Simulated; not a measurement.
# Sn4Pd3ZnGd4, PBE: a self-consistent calculation at fixed positions

Program: an electronic-structure code (development build), plane waves with its own PAW datasets. The cell is a crystal's, with a point defect. It was generated, and needn't be a real material.

## Input

Lengths are in Å, energies in eV and positions fractional. Keys for the starting density, mixing and convergence are left out.

```yaml
crystal:
  lattice:
    - [7.30939, 0.031203, 0.024077]
    - [0.019821, 4.628766, 0.057846]
    - [0.026304, 0.099486, 7.924028]
  atoms:
    - { symbol: Sn, position: [0.304816, 0.278457, 0.418026] }
    - { symbol: Sn, position: [0.144832, 0.815004, 0.907422] }
    - { symbol: Sn, position: [0.73823, 0.275054, 0.119145] }
    - { symbol: Sn, position: [0.75806, 0.765651, 0.597966] }
    - { symbol: Pd, position: [0.193824, 0.291207, 0.057349] }
    - { symbol: Pd, position: [0.323175, 0.747986, 0.616642] }
    - { symbol: Zn, position: [0.740152, 0.274376, 0.424365] }
    - { symbol: Pd, position: [0.806725, 0.713917, 0.899498] }
    - { symbol: Gd, position: [0.020053, 0.291334, 0.677254] }
    - { symbol: Gd, position: [0.524439, 0.725505, 0.211199] }
    - { symbol: Gd, position: [0.496386, 0.209922, 0.819774] }
    - { symbol: Gd, position: [0.014528, 0.729238, 0.315562] }
kpoints:
  mp_grid: { grid: [3, 4, 3], shift: [0.0, 0.5, 0.5] }
magnetization:
  spin_polarized: false
scf:
  occupations: { method: fermi_dirac }
  lower_state_search: "off"
hamiltonian:
  pseudopotentials: { kind: paw }
  xc: pbe
basis:
  ecutwfc: 420
```

## Result

- Free energy: -85641.7666 eV per cell, -7136.8139 eV per atom (its zero depends on the PAW datasets)
- Energy extrapolated to zero smearing: -85640.0860 eV per cell
- Valence electrons: 194
- k-points at the start of the run: 18
- Spin: not polarised

Electrons near each atom are the smooth valence density's integral over a sphere (radii in Å: Sn 1.40, Pd 1.40, Zn 1.40, Gd 1.40). The spheres may overlap, only waves up to 11 Å⁻¹ are summed, and the values aren't ionic charges.

| Atom | Electrons |
|---|---|
| Sn 1 | 12.40 |
| Sn 2 | 12.54 |
| Sn 3 | 12.55 |
| Sn 4 | 12.58 |
| Pd 5 | 17.32 |
| Pd 6 | 17.32 |
| Zn 7 | 11.51 |
| Pd 8 | 17.49 |
| Gd 9 | 15.99 |
| Gd 10 | 15.94 |
| Gd 11 | 15.86 |
| Gd 12 | 15.89 |

Long-wave Fourier components of the smooth valence density, as its integral over the cell times exp(-iG·r), in electrons:

| h k l | d, Å | Re | Im |
|---|---|---|---|
| 0 0 1 | 7.922 | 2.39 | 8.14 |
| 1 0 0 | 7.309 | 6.70 | -1.87 |
| 1 0 1 | 5.389 | 5.38 | 6.03 |
| 1 0 -1 | 5.355 | -3.00 | -2.46 |
| 0 1 0 | 4.628 | -11.3 | 4.88 |
| 0 1 1 | 4.040 | -1.03 | 3.56 |
| 0 0 2 | 3.961 | -1.11 | -0.53 |
| 0 1 -1 | 3.953 | 4.09 | -12.6 |
| 1 1 0 | 3.925 | -13.2 | 2.19 |
| 1 -1 0 | 3.895 | 3.01 | -7.66 |
| 2 0 0 | 3.655 | -18.6 | -2.49 |
| 1 1 1 | 3.552 | -9.32 | -5.12 |
| 1 -1 -1 | 3.520 | 6.79 | -10.1 |
| 1 0 2 | 3.492 | 1.39 | 0.35 |

This state isn't known to be the ground state.
